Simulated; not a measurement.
# O9As3KPb, r2SCAN: a self-consistent calculation at fixed positions

Program: an electronic-structure code (development build), plane waves with its own PAW datasets. The cell is a known structure type with other elements put in, then strained and with its atoms displaced. It was generated, and needn't be a real material.

## Input

Lengths are in Å, energies in eV and positions fractional. Keys for the starting density, mixing and convergence are left out.

```yaml
crystal:
  lattice:
    - [5.226446, 3.13478, 2.490785]
    - [-5.197604, 3.076614, 2.501073]
    - [-0.035952, -6.131366, 2.395627]
  atoms:
    - { symbol: O, position: [0.646875, 0.91733, 0.952243] }
    - { symbol: O, position: [0.922335, 0.623581, 0.908304] }
    - { symbol: O, position: [0.912671, 0.949627, 0.648196] }
    - { symbol: As, position: [0.481812, 0.019914, 0.889002] }
    - { symbol: As, position: [0.879325, 0.454067, 0.03017] }
    - { symbol: As, position: [0.038265, 0.877949, 0.484045] }
    - { symbol: O, position: [0.281399, 0.875928, 0.620471] }
    - { symbol: O, position: [0.608569, 0.25999, 0.863892] }
    - { symbol: O, position: [0.868659, 0.628207, 0.27277] }
    - { symbol: K, position: [0.490094, 0.494779, 0.494566] }
    - { symbol: O, position: [0.381474, 0.127765, 0.074474] }
    - { symbol: O, position: [0.083251, 0.369725, 0.091121] }
    - { symbol: O, position: [0.105545, 0.068207, 0.358387] }
    - { symbol: Pb, position: [0.997411, 0.007999, 0.003884] }
kpoints:
  mp_grid: { grid: [3, 3, 3], shift: [0.5, 0.0, 0.0] }
magnetization:
  spin_polarized: false
scf:
  occupations: { method: fermi_dirac }
  lower_state_search: "off"
hamiltonian:
  pseudopotentials: { kind: paw }
  xc: r2scan
basis:
  ecutwfc: 500
```

## Result

- Free energy: -33163.2862 eV per cell, -2368.8062 eV per atom (its zero depends on the PAW datasets)
- Energy extrapolated to zero smearing: -33163.2859 eV per cell
- Valence electrons: 122
- k-points at the start of the run: 14
- Spin: not polarised

Electrons near each atom are the smooth valence density's integral over a sphere (radii in Å: O 0.95, As 1.40, K 1.40, Pb 1.40). The spheres may overlap, only waves up to 11 Å⁻¹ are summed, and the values aren't ionic charges.

| Atom | Electrons |
|---|---|
| O 1 | 6.26 |
| O 2 | 5.97 |
| O 3 | 5.95 |
| As 4 | 18.65 |
| As 5 | 17.94 |
| As 6 | 17.88 |
| O 7 | 6.18 |
| O 8 | 6.06 |
| O 9 | 6.08 |
| K 10 | 7.81 |
| O 11 | 5.87 |
| O 12 | 5.98 |
| O 13 | 5.82 |
| Pb 14 | 12.44 |

Long-wave Fourier components of the smooth valence density, as its integral over the cell times exp(-iG·r), in electrons:

| h k l | d, Å | Re | Im |
|---|---|---|---|
| 1 0 0 | 5.765 | 23.2 | 6.13 |
| 0 1 0 | 5.754 | 25.0 | 3.12 |
| 0 0 1 | 5.708 | 25.6 | 5.76 |
| 1 0 -1 | 5.327 | 2.22 | 34.9 |
| 0 1 -1 | 5.276 | 2.96 | -36.5 |
| 1 -1 0 | 5.212 | 1.13 | -31.2 |
| 1 1 -1 | 3.954 | -30.6 | -11.4 |
| 1 -1 -1 | 3.865 | -28.6 | 15.0 |
| 1 -1 1 | 3.833 | -29.3 | -8.45 |
| 1 1 0 | 3.455 | -5.02 | -2.48 |
| 0 1 1 | 3.413 | -5.07 | -4.96 |
| 1 0 1 | 3.404 | -6.03 | 0.41 |
| 2 0 -1 | 3.163 | 8.01 | 7.49 |
| 0 2 -1 | 3.138 | 20.4 | -12.2 |

This state isn't known to be the ground state.
